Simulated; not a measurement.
# Tb2Se4Rb2, PBE +U: a self-consistent calculation at fixed positions

Program: an electronic-structure code (development build), plane waves with its own PAW datasets. The cell is a known structure type with other elements put in, at an estimated volume. It was generated, and needn't be a real material.

## Input

Lengths are in Å, energies in eV and positions fractional. Keys for the starting density, mixing and convergence are left out.

```yaml
crystal:
  lattice:
    - [2.09911536, 3.63576888, 0.0]
    - [-4.19823073, 7.27153777, 0.0]
    - [0.0, -2.42384659, 7.91878517]
  symmetry: { detect: false, time_reversal: true }
  atoms:
    - { symbol: Tb, position: [0.5, 0.25, 0.5], spin: 6.0 }
    - { symbol: Tb, position: [0.5, 0.75, 0.5], spin: 6.0 }
    - { symbol: Se, position: [0.2309, 0.11545, 0.6927] }
    - { symbol: Se, position: [0.2309, 0.61545, 0.6927] }
    - { symbol: Se, position: [0.7691, 0.38455, 0.3073] }
    - { symbol: Se, position: [0.7691, 0.88455, 0.3073] }
    - { symbol: Rb, position: [0.0, 0.0, 0.0] }
    - { symbol: Rb, position: [0.0, 0.5, 0.0] }
kpoints:
  mp_grid: { grid: [5, 3, 3], shift: [0.5, 0.5, 0.5] }
magnetization:
  spin_polarized: true
scf:
  occupations: { method: cold, width: 0.1855 }
  lower_state_search: standard
hamiltonian:
  pseudopotentials: { kind: paw }
  xc: pbe
  hubbard:
    projectors: atomic
    sites: [{ species: Tb, l: f, u_eff: 3.12 }]
    double_counting: amf
basis:
  ecutwfc: 420
```

## Result

- Free energy: -48314.7176 eV per cell, -6039.3397 eV per atom (its zero depends on the PAW datasets)
- Energy extrapolated to zero smearing: -48314.7176 eV per cell
- Valence electrons: 120
- k-points at the start of the run: 23
- Spin: collinear
- Total spin moment of the cell: about 0.0 μB

Electrons near each atom are the smooth valence density's integral over a sphere (radii in Å: Tb 1.40, Se 1.40, Rb 1.40). The spheres may overlap, only waves up to 11 Å⁻¹ are summed, and the values aren't ionic charges. The spin moments are the program's own, from other spheres that don't overlap.

| Atom | Electrons | Spin moment, μB |
|---|---|---|
| Tb 1 | 16.68 | 5.88 |
| Tb 2 | 16.68 | -5.88 |
| Se 3 | 15.14 | 0.00 |
| Se 4 | 15.14 | 0.00 |
| Se 5 | 15.14 | 0.00 |
| Se 6 | 15.14 | 0.00 |
| Rb 7 | 7.42 | 0.00 |
| Rb 8 | 7.42 | 0.00 |

Long-wave Fourier components of the smooth valence density, as its integral over the cell times exp(-iG·r), in electrons:

| h k l | d, Å | Re | Im |
|---|---|---|---|
| 0 0 1 | 7.919 | -40.3 | 0.00 |
| 0 2 0 | 3.594 | -9.86 | 0.00 |
| 1 0 0 | 3.594 | -9.86 | 0.00 |
| 1 2 -1 | 3.594 | -9.86 | 0.00 |
| 0 2 -1 | 3.477 | -11.2 | 0.00 |
| 1 0 -1 | 3.477 | -11.2 | 0.00 |
| 1 2 0 | 3.477 | -11.2 | 0.00 |
| 0 2 1 | 3.101 | 72.0 | 0.00 |
| 1 0 1 | 3.101 | 72.0 | 0.00 |
| 1 2 -2 | 3.101 | 72.0 | 0.00 |
| 0 2 -2 | 2.887 | 9.65 | 0.00 |
| 1 0 -2 | 2.887 | 9.65 | 0.00 |
| 1 2 1 | 2.887 | 9.65 | 0.00 |
| 0 0 3 | 2.640 | 21.2 | 0.00 |

This state isn't known to be the ground state. An open f shell has many self-consistent states, and a run often ends in a higher one.
